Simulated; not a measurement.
# Ni2O8H2, a composed functional: a self-consistent calculation at fixed positions

Program: an electronic-structure code (development build), plane waves with its own PAW datasets. The cell is a known structure type with other elements put in, then strained and with its atoms displaced. It was generated, and needn't be a real material.

## Input

Lengths are in Å, energies in eV and positions fractional. Keys for the starting density, mixing and convergence are left out.

```yaml
crystal:
  lattice:
    - [4.383595, 0.006379, 0.008746]
    - [0.007852, 5.368055, -0.010961]
    - [0.006881, -0.009505, 4.661455]
  atoms:
    - { symbol: Ni, position: [0.526774, 0.653697, 0.22516] }
    - { symbol: Ni, position: [0.499753, 0.330978, 0.746819] }
    - { symbol: O, position: [0.233266, 0.115548, 0.914379] }
    - { symbol: O, position: [0.780469, 0.113534, 0.574916] }
    - { symbol: O, position: [0.740404, 0.873672, 0.103891] }
    - { symbol: O, position: [0.224574, 0.877553, 0.434923] }
    - { symbol: O, position: [0.258844, 0.385141, 0.381911] }
    - { symbol: O, position: [0.738637, 0.348387, 0.091189] }
    - { symbol: O, position: [0.728785, 0.607008, 0.597279] }
    - { symbol: O, position: [0.256835, 0.62379, 0.889144] }
    - { symbol: H, position: [0.001735, 0.180931, 0.256034] }
    - { symbol: H, position: [0.008431, 0.820474, 0.750715] }
kpoints:
  mp_grid: { grid: [4, 4, 4], shift: [0.0, 0.5, 0.5] }
magnetization:
  spin_polarized: false
scf:
  occupations: { method: fermi_dirac, width: 0.0554 }
  lower_state_search: "off"
hamiltonian:
  pseudopotentials: { kind: paw }
  xc: { exchange: { slater: 0.29, b88: 0.71 }, correlation: vwn5 }
basis:
  ecutwfc: 420
```

## Result

- Free energy: -16265.1795 eV per cell, -1355.4316 eV per atom (its zero depends on the PAW datasets)
- Energy extrapolated to zero smearing: -16265.1093 eV per cell
- Valence electrons: 86
- k-points at the start of the run: 32
- Spin: not polarised

Electrons near each atom are the smooth valence density's integral over a sphere (radii in Å: Ni 1.38, O 0.95, H 0.66). The spheres may overlap, only waves up to 11 Å⁻¹ are summed, and the values aren't ionic charges.

| Atom | Electrons |
|---|---|
| Ni 1 | 18.88 |
| Ni 2 | 18.52 |
| O 3 | 5.33 |
| O 4 | 5.32 |
| O 5 | 5.50 |
| O 6 | 5.26 |
| O 7 | 5.39 |
| O 8 | 5.43 |
| O 9 | 5.42 |
| O 10 | 5.40 |
| H 11 | 0.35 |
| H 12 | 0.34 |

Long-wave Fourier components of the smooth valence density, as its integral over the cell times exp(-iG·r), in electrons:

| h k l | d, Å | Re | Im |
|---|---|---|---|
| 0 1 0 | 5.368 | -15.8 | -1.16 |
| 0 0 1 | 4.661 | 1.51 | -0.02 |
| 1 0 0 | 4.384 | -28.6 | 2.44 |
| 0 1 -1 | 3.527 | -22.4 | 0.28 |
| 0 1 1 | 3.513 | 20.3 | 1.74 |
| 1 1 0 | 3.400 | 16.4 | -0.69 |
| 1 -1 0 | 3.390 | 18.5 | -1.10 |
| 1 0 1 | 3.199 | 0.46 | 0.19 |
| 1 0 -1 | 3.188 | -6.09 | 0.20 |
| 1 -1 1 | 2.749 | 22.1 | -1.10 |
| 1 1 1 | 2.747 | -21.6 | 0.35 |
| 1 1 -1 | 2.747 | 20.1 | -4.12 |
| 1 -1 -1 | 2.735 | -20.7 | 4.88 |
| 0 2 0 | 2.684 | -10.4 | -1.13 |

This state isn't known to be the ground state.
